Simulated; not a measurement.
# Sc8Al8O8C8, PBE: a self-consistent calculation at fixed positions

Program: an electronic-structure code (development build), plane waves with its own PAW datasets. The cell is strained, with displaced atoms. It was generated, and needn't be a real material.

## Input

Lengths are in Å, energies in eV and positions fractional. Keys for the starting density, mixing and convergence are left out.

```yaml
crystal:
  lattice:
    - [3.235884, 5.620317, 0.084675]
    - [-3.367639, 5.696386, 0.183026]
    - [1.488468, 1.162017, 10.290326]
  atoms:
    - { symbol: Sc, position: [0.010322, 0.989269, 0.993566] }
    - { symbol: Sc, position: [0.997548, 0.500345, 0.004212] }
    - { symbol: Sc, position: [0.501012, 0.993348, 0.005106] }
    - { symbol: Sc, position: [0.499203, 0.500104, 0.99762] }
    - { symbol: Sc, position: [0.005829, 0.255983, 0.50042] }
    - { symbol: Sc, position: [0.008756, 0.752187, 0.500321] }
    - { symbol: Sc, position: [0.497304, 0.246168, 0.502662] }
    - { symbol: Sc, position: [0.491393, 0.759886, 0.504189] }
    - { symbol: Al, position: [0.254827, 0.381452, 0.216976] }
    - { symbol: Al, position: [0.262807, 0.877385, 0.215218] }
    - { symbol: Al, position: [0.772155, 0.361039, 0.20609] }
    - { symbol: Al, position: [0.765872, 0.875312, 0.214145] }
    - { symbol: Al, position: [0.226696, 0.144712, 0.798427] }
    - { symbol: Al, position: [0.244459, 0.641102, 0.774807] }
    - { symbol: Al, position: [0.781166, 0.117162, 0.769004] }
    - { symbol: Al, position: [0.755345, 0.628559, 0.775562] }
    - { symbol: O, position: [0.287197, 0.119868, 0.592831] }
    - { symbol: O, position: [0.316762, 0.596527, 0.592238] }
    - { symbol: O, position: [0.795505, 0.107751, 0.605118] }
    - { symbol: O, position: [0.806142, 0.587228, 0.596699] }
    - { symbol: O, position: [0.220077, 0.402996, 0.391122] }
    - { symbol: O, position: [0.190131, 0.912111, 0.403501] }
    - { symbol: O, position: [0.717257, 0.381805, 0.391985] }
    - { symbol: O, position: [0.711082, 0.901047, 0.404466] }
    - { symbol: C, position: [0.389043, 0.306143, 0.859085] }
    - { symbol: C, position: [0.369108, 0.8198, 0.845687] }
    - { symbol: C, position: [0.884834, 0.291685, 0.844126] }
    - { symbol: C, position: [0.912347, 0.799323, 0.851149] }
    - { symbol: C, position: [0.098839, 0.194883, 0.151443] }
    - { symbol: C, position: [0.124485, 0.689925, 0.154003] }
    - { symbol: C, position: [0.604138, 0.205012, 0.142484] }
    - { symbol: C, position: [0.629577, 0.667935, 0.14875] }
kpoints:
  mp_grid: { grid: [3, 3, 2], shift: [0.5, 0.0, 0.0] }
magnetization:
  spin_polarized: false
scf:
  occupations: { method: fermi_dirac, width: 0.0894 }
  lower_state_search: "off"
hamiltonian:
  pseudopotentials: { kind: paw }
  xc: pbe
basis:
  ecutwfc: 420
```

## Result

- Free energy: -27964.5019 eV per cell, -873.8907 eV per atom (its zero depends on the PAW datasets)
- Energy extrapolated to zero smearing: -27964.4956 eV per cell
- Valence electrons: 192
- k-points at the start of the run: 10
- Spin: not polarised

Electrons near each atom are the smooth valence density's integral over a sphere (radii in Å: Sc 1.40, Al 1.40, O 0.95, C 1.06). The spheres may overlap, only waves up to 11 Å⁻¹ are summed, and the values aren't ionic charges.

| Atom | Electrons |
|---|---|
| Sc 1 | 9.82 |
| Sc 2 | 9.77 |
| Sc 3 | 9.69 |
| Sc 4 | 9.76 |
| Sc 5 | 10.00 |
| Sc 6 | 9.87 |
| Sc 7 | 9.97 |
| Sc 8 | 9.84 |
| Al 9 | 3.26 |
| Al 10 | 2.90 |
| Al 11 | 3.40 |
| Al 12 | 2.73 |
| Al 13 | 3.01 |
| Al 14 | 3.12 |
| Al 15 | 3.51 |
| Al 16 | 2.77 |
| O 17 | 5.77 |
| O 18 | 5.80 |
| O 19 | 5.83 |
| O 20 | 5.78 |
| O 21 | 5.78 |
| O 22 | 5.77 |
| O 23 | 5.72 |
| O 24 | 5.75 |
| C 25 | 3.79 |
| C 26 | 3.91 |
| C 27 | 4.00 |
| C 28 | 3.93 |
| C 29 | 3.98 |
| C 30 | 3.95 |
| C 31 | 3.91 |
| C 32 | 3.91 |

Long-wave Fourier components of the smooth valence density, as its integral over the cell times exp(-iG·r), in electrons:

| h k l | d, Å | Re | Im |
|---|---|---|---|
| 0 0 1 | 10.281 | -15.1 | -0.11 |
| 0 1 0 | 5.757 | -0.12 | -1.72 |
| 1 1 0 | 5.606 | 2.50 | -0.06 |
| 1 0 0 | 5.555 | 2.23 | -2.12 |
| 1 0 1 | 5.299 | -0.03 | 1.03 |
| 1 1 1 | 5.231 | 1.16 | 0.90 |
| 0 0 2 | 5.140 | 62.9 | -0.96 |
| 0 1 -1 | 5.121 | -0.32 | 0.29 |
| 0 1 1 | 4.930 | -1.09 | 2.68 |
| 1 1 -1 | 4.661 | -0.32 | -1.68 |
| 1 0 -1 | 4.559 | -0.12 | 0.18 |
| 1 0 2 | 4.162 | 0.04 | -0.17 |
| 1 1 2 | 4.076 | -3.25 | 2.12 |
| 0 1 -2 | 3.922 | 1.34 | -1.33 |

This state isn't known to be the ground state.
